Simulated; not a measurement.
# MnBr2, a composed functional: a self-consistent calculation at fixed positions

Program: an electronic-structure code (development build), plane waves with its own PAW datasets. The cell is a known structure type with other elements put in, at an estimated volume. It was generated, and needn't be a real material.

## Input

Lengths are in Å, energies in eV and positions fractional. Keys for the starting density, mixing and convergence are left out.

```yaml
crystal:
  lattice:
    - [1.8922127, 3.27740573, 0.0]
    - [-1.8922127, 3.27740573, 0.0]
    - [0.0, -2.18493379, 6.225726]
  atoms:
    - { symbol: Mn, position: [0.0, 0.0, 0.0], spin: 4.5 }
    - { symbol: Br, position: [0.255, 0.255, 0.765] }
    - { symbol: Br, position: [0.745, 0.745, 0.235] }
kpoints:
  mp_grid: { grid: [6, 6, 3], shift: [0, 0, 0] }
magnetization:
  spin_polarized: true
scf:
  occupations: { method: fermi_dirac }
hamiltonian:
  pseudopotentials: { kind: paw }
  xc: { exchange: pbesol, correlation: pbesol, exx: { coeff: 0.334 } }
basis:
  ecutwfc: 420
```

## Result

- Free energy: -9396.9105 eV per cell, -3132.3035 eV per atom (its zero depends on the PAW datasets)
- Energy extrapolated to zero smearing: -9396.9105 eV per cell
- Valence electrons: 29
- k-points at the start of the run: 34
- Spin: collinear
- Total spin moment of the cell: about 5.0 μB

Electrons near each atom are the smooth valence density's integral over a sphere (radii in Å: Mn 1.40, Br 1.40). The spheres may overlap, only waves up to 11 Å⁻¹ are summed, and the values aren't ionic charges. The spin moments are the program's own, from other spheres that don't overlap.

| Atom | Electrons | Spin moment, μB |
|---|---|---|
| Mn 1 | 13.91 | 4.54 |
| Br 2 | 6.19 | 0.07 |
| Br 3 | 6.19 | 0.07 |

Long-wave Fourier components of the smooth valence density, as its integral over the cell times exp(-iG·r), in electrons:

| h k l | d, Å | Re | Im |
|---|---|---|---|
| 0 0 1 | 6.226 | 14.4 | 0.00 |
| 1 0 0 | 3.228 | 10.5 | 0.00 |
| 0 1 0 | 3.228 | 10.5 | 0.00 |
| 1 1 -1 | 3.228 | 10.5 | 0.00 |
| 0 0 2 | 3.113 | 4.56 | 0.00 |
| 0 1 -1 | 3.092 | 4.40 | 0.00 |
| 1 0 -1 | 3.092 | 4.40 | 0.00 |
| 1 1 0 | 3.092 | 4.40 | 0.00 |
| 0 1 1 | 2.683 | 14.1 | 0.00 |
| 1 0 1 | 2.683 | 14.1 | 0.00 |
| 1 1 -2 | 2.683 | 14.1 | 0.00 |
| 0 1 -2 | 2.464 | 8.42 | 0.00 |
| 1 0 -2 | 2.464 | 8.42 | 0.00 |
| 1 1 1 | 2.464 | 8.42 | 0.00 |

This state isn't known to be the ground state.
